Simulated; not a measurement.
# Cs2H2, PBE: a self-consistent calculation at fixed positions

Program: an electronic-structure code (development build), plane waves with its own PAW datasets. The cell is strained, with displaced atoms. It was generated, and needn't be a real material.

## Input

Lengths are in Å, energies in eV and positions fractional. Keys for the starting density, mixing and convergence are left out.

```yaml
crystal:
  lattice:
    - [-6.517413, 3.232449, 3.292977]
    - [3.16404, -0.063117, 3.166761]
    - [3.176676, 3.144141, -0.075753]
  atoms:
    - { symbol: Cs, position: [0.033919, 0.964484, 0.048474] }
    - { symbol: Cs, position: [0.498453, 0.516059, 0.511529] }
    - { symbol: H, position: [0.238421, 0.724323, 0.727676] }
    - { symbol: H, position: [0.738111, 0.246647, 0.22184] }
kpoints:
  mp_grid: { grid: [3, 5, 5], shift: [0.0, 0.5, 0.5] }
magnetization:
  spin_polarized: false
scf:
  occupations: { method: fermi_dirac }
  lower_state_search: "off"
hamiltonian:
  pseudopotentials: { kind: paw }
  xc: pbe
basis:
  ecutwfc: 420
```

## Result

- Free energy: -11373.8158 eV per cell, -2843.4540 eV per atom (its zero depends on the PAW datasets)
- Energy extrapolated to zero smearing: -11373.8158 eV per cell
- Valence electrons: 20
- k-points at the start of the run: 38
- Spin: not polarised

Electrons near each atom are the smooth valence density's integral over a sphere (radii in Å: Cs 1.40, H 0.66). The spheres may overlap, only waves up to 11 Å⁻¹ are summed, and the values aren't ionic charges.

| Atom | Electrons |
|---|---|
| Cs 1 | 6.69 |
| Cs 2 | 6.69 |
| H 3 | 0.60 |
| H 4 | 0.58 |

Long-wave Fourier components of the smooth valence density, as its integral over the cell times exp(-iG·r), in electrons:

| h k l | d, Å | Re | Im |
|---|---|---|---|
| 1 0 0 | 7.496 | -0.17 | -1.58 |
| 0 1 0 | 3.867 | -0.23 | 1.44 |
| 0 0 1 | 3.846 | -0.15 | -1.00 |
| 1 -1 -1 | 3.808 | 0.14 | -1.39 |
| 2 0 0 | 3.748 | 6.23 | -1.97 |
| 1 0 -1 | 3.728 | 6.52 | 0.90 |
| 1 -1 0 | 3.710 | 6.09 | -1.28 |
| 0 1 1 | 3.613 | 6.24 | -1.50 |
| 1 1 0 | 3.216 | 8.70 | 0.02 |
| 2 -1 -1 | 3.213 | 8.44 | -0.69 |
| 1 0 1 | 3.181 | 8.09 | -1.47 |
| 2 0 -1 | 2.989 | -0.04 | -0.64 |
| 2 -1 0 | 2.961 | -0.45 | -2.10 |
| 1 1 1 | 2.888 | -0.16 | -0.38 |

This state isn't known to be the ground state.
